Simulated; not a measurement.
# Si2Sb8Fe4, PBE: a self-consistent calculation at fixed positions

Program: an electronic-structure code (development build), plane waves with its own PAW datasets. The cell is a known structure type with other elements put in, then strained and with its atoms displaced. It was generated, and needn't be a real material.

## Input

Lengths are in Å, energies in eV and positions fractional. Keys for the starting density, mixing and convergence are left out.

```yaml
crystal:
  lattice:
    - [0.378529, 5.182072, 5.055556]
    - [5.537994, -0.068336, 5.502421]
    - [5.40465, 5.495593, 0.065007]
  atoms:
    - { symbol: Si, position: [0.126042, 0.124991, 0.142258] }
    - { symbol: Si, position: [0.859041, 0.904099, 0.852492] }
    - { symbol: Sb, position: [0.260787, 0.207411, 0.245583] }
    - { symbol: Sb, position: [0.19596, 0.78423, 0.739645] }
    - { symbol: Sb, position: [0.178449, 0.266406, 0.796251] }
    - { symbol: Sb, position: [0.732689, 0.219701, 0.753084] }
    - { symbol: Sb, position: [0.78223, 0.251346, 0.233963] }
    - { symbol: Sb, position: [0.790749, 0.734961, 0.751874] }
    - { symbol: Sb, position: [0.20708, 0.782991, 0.251439] }
    - { symbol: Sb, position: [0.761177, 0.775614, 0.222081] }
    - { symbol: Fe, position: [0.522542, 0.501411, 0.49677] }
    - { symbol: Fe, position: [0.997491, 0.510413, 0.501418] }
    - { symbol: Fe, position: [0.504117, 0.527512, 0.972741] }
    - { symbol: Fe, position: [0.542239, 0.985441, 0.477739] }
kpoints:
  mp_grid: { grid: [3, 3, 3], shift: [0.0, 0.5, 0.5] }
magnetization:
  spin_polarized: false
scf:
  occupations: { method: fermi_dirac }
  lower_state_search: "off"
hamiltonian:
  pseudopotentials: { kind: paw }
  xc: pbe
basis:
  ecutwfc: 420
```

## Result

- Free energy: -71045.1261 eV per cell, -5074.6519 eV per atom (its zero depends on the PAW datasets)
- Energy extrapolated to zero smearing: -71044.7777 eV per cell
- Valence electrons: 192
- k-points at the start of the run: 14
- Spin: not polarised

Electrons near each atom are the smooth valence density's integral over a sphere (radii in Å: Si 1.40, Sb 1.40, Fe 1.40). The spheres may overlap, only waves up to 11 Å⁻¹ are summed, and the values aren't ionic charges.

| Atom | Electrons |
|---|---|
| Si 1 | 5.52 |
| Si 2 | 5.60 |
| Sb 3 | 13.47 |
| Sb 4 | 13.61 |
| Sb 5 | 13.30 |
| Sb 6 | 13.52 |
| Sb 7 | 13.61 |
| Sb 8 | 13.44 |
| Sb 9 | 13.32 |
| Sb 10 | 13.31 |
| Fe 11 | 15.43 |
| Fe 12 | 15.53 |
| Fe 13 | 15.31 |
| Fe 14 | 15.49 |

Long-wave Fourier components of the smooth valence density, as its integral over the cell times exp(-iG·r), in electrons:

| h k l | d, Å | Re | Im |
|---|---|---|---|
| 0 1 0 | 6.364 | -13.9 | 4.48 |
| 1 1 1 | 6.255 | 14.4 | -0.50 |
| 0 0 1 | 6.144 | -18.7 | 0.01 |
| 1 0 0 | 5.679 | -7.10 | 8.29 |
| 1 0 1 | 5.357 | -1.34 | 0.59 |
| 0 1 1 | 5.258 | -0.56 | -13.1 |
| 1 1 0 | 5.217 | 0.57 | -0.28 |
| 1 2 1 | 3.903 | -5.84 | 15.5 |
| 0 1 -1 | 3.887 | 4.92 | 4.44 |
| 1 1 2 | 3.853 | -4.06 | -6.27 |
| 1 -1 0 | 3.660 | 4.11 | -3.81 |
| 2 1 1 | 3.604 | -3.52 | -10.9 |
| 1 0 -1 | 3.532 | 5.24 | -8.16 |
| 1 0 2 | 3.303 | -30.7 | -3.69 |

This state isn't known to be the ground state.
